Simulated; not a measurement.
# I2Ba2H2, a composed functional: a self-consistent calculation at fixed positions

Program: an electronic-structure code (development build), plane waves with its own PAW datasets. The cell is a crystal's, with a point defect. It was generated, and needn't be a real material.

## Input

Lengths are in Å, energies in eV and positions fractional. Keys for the starting density, mixing and convergence are left out.

```yaml
crystal:
  lattice:
    - [4.570007, 0.043161, 0.023442]
    - [0.043161, 4.714417, -0.045542]
    - [0.038533, -0.074861, 8.029722]
  atoms:
    - { symbol: I, position: [0.241516, 0.254713, 0.661913] }
    - { symbol: Ba, position: [0.743429, 0.743583, 0.347496] }
    - { symbol: Ba, position: [0.250719, 0.246541, 0.175944] }
    - { symbol: I, position: [0.754449, 0.758237, 0.823213] }
    - { symbol: H, position: [0.757332, 0.241768, 0.997435] }
    - { symbol: H, position: [0.269925, 0.749633, 0.997152] }
kpoints:
  mp_grid: { grid: [4, 4, 3], shift: [0.0, 0.0, 0.5] }
magnetization:
  spin_polarized: false
scf:
  occupations: { method: fermi_dirac }
  lower_state_search: "off"
hamiltonian:
  pseudopotentials: { kind: paw }
  xc: { exchange: slater, correlation: lyp }
basis:
  ecutwfc: 420
```

## Result

- Free energy: -26033.2135 eV per cell, -4338.8689 eV per atom (its zero depends on the PAW datasets)
- Energy extrapolated to zero smearing: -26033.1578 eV per cell
- Valence electrons: 56
- k-points at the start of the run: 26
- Spin: not polarised

Electrons near each atom are the smooth valence density's integral over a sphere (radii in Å: I 1.40, Ba 1.40, H 0.66). The spheres may overlap, only waves up to 11 Å⁻¹ are summed, and the values aren't ionic charges.

| Atom | Electrons |
|---|---|
| I 1 | 14.98 |
| Ba 2 | 7.34 |
| Ba 3 | 7.38 |
| I 4 | 14.97 |
| H 5 | 0.51 |
| H 6 | 0.50 |

Long-wave Fourier components of the smooth valence density, as the integral over the cell of the density times exp(-iG·r), in electrons:

| h k l | d, Å | Re | Im |
|---|---|---|---|
| 0 0 1 | 8.028 | -0.34 | 13.2 |
| 0 1 0 | 4.713 | 0.22 | -0.06 |
| 1 0 0 | 4.569 | 0.73 | -0.02 |
| 0 1 -1 | 4.099 | 1.71 | 6.50 |
| 0 1 1 | 4.031 | -0.33 | 7.18 |
| 0 0 2 | 4.014 | -16.2 | -0.71 |
| 1 0 1 | 3.989 | -1.19 | 7.91 |
| 1 0 -1 | 3.954 | 0.90 | 5.79 |
| 1 1 0 | 3.312 | -28.1 | 0.13 |
| 1 -1 0 | 3.250 | 27.6 | 1.20 |
| 0 1 -2 | 3.085 | 23.5 | -1.24 |
| 1 1 -1 | 3.068 | 3.54 | 12.5 |
| 1 1 1 | 3.055 | 1.91 | -11.4 |
| 1 -1 1 | 3.034 | -3.67 | 11.7 |

This state isn't known to be the ground state.
